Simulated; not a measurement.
# P4Ce2, PBE0: a self-consistent calculation at fixed positions

Program: an electronic-structure code (development build), plane waves with its own PAW datasets. The cell is a known structure type with other elements put in, at an estimated volume. It was generated, and needn't be a real material.

## Input

Lengths are in Å, energies in eV and positions fractional. Keys for the starting density, mixing and convergence are left out.

```yaml
crystal:
  lattice:
    - [4.28641, 0.0, 0.0]
    - [0.0, 3.864781, 0.0]
    - [-1.815377, 0.0, 7.856994]
  atoms:
    - { symbol: P, position: [0.0491, 0.25, 0.614] }
    - { symbol: P, position: [0.9509, 0.75, 0.386] }
    - { symbol: Ce, position: [0.4108, 0.25, 0.2901] }
    - { symbol: Ce, position: [0.5892, 0.75, 0.7099] }
    - { symbol: P, position: [0.8006, 0.25, 0.0156] }
    - { symbol: P, position: [0.1994, 0.75, 0.9844] }
kpoints:
  mp_grid: { grid: [3, 3, 1], shift: [0, 0, 0] }
magnetization:
  spin_polarized: false
scf:
  occupations: { method: fermi_dirac }
hamiltonian:
  pseudopotentials: { kind: paw }
  xc: pbe0
basis:
  ecutwfc: 420
```

## Result

The hybrid ran on the mesh above. Its free energy and density were then corrected to a 4×5×3 mesh, by adding the change that a PBE run showed between the two meshes.

- Free energy: -16184.6451 eV per cell, -2697.4409 eV per atom (its zero depends on the PAW datasets)
- Valence electrons: 44
- k-points at the start of the run: 4
- Spin: not polarised

Electrons near each atom are the smooth valence density's integral over a sphere (radii in Å: P 1.39, Ce 1.40). The spheres may overlap, only waves up to 11 Å⁻¹ are summed, and the values aren't ionic charges.

| Atom | Electrons |
|---|---|
| P 1 | 4.44 |
| P 2 | 4.44 |
| Ce 3 | 9.21 |
| Ce 4 | 9.21 |
| P 5 | 4.28 |
| P 6 | 4.28 |

Long-wave Fourier components of the smooth valence density, as its integral over the cell times exp(-iG·r), in electrons:

| h k l | d, Å | Re | Im |
|---|---|---|---|
| 0 0 1 | 7.857 | -2.96 | 0.00 |
| 1 0 0 | 4.176 | -4.22 | 0.00 |
| 1 0 -1 | 4.089 | 5.72 | 0.00 |
| 0 0 2 | 3.929 | -5.41 | 0.00 |
| 0 1 1 | 3.468 | -8.19 | 0.00 |
| 0 1 -1 | 3.468 | 8.19 | 0.00 |
| 1 0 1 | 3.385 | -3.82 | 0.00 |
| 1 0 -2 | 3.250 | 7.10 | 0.00 |
| 1 1 0 | 2.837 | -2.22 | 0.00 |
| 1 -1 0 | 2.837 | 2.22 | 0.00 |
| 1 1 -1 | 2.809 | -3.59 | 0.00 |
| 1 -1 -1 | 2.809 | 3.59 | 0.00 |
| 0 1 2 | 2.755 | 0.25 | 0.00 |
| 0 1 -2 | 2.755 | -0.25 | 0.00 |

This state isn't known to be the ground state.
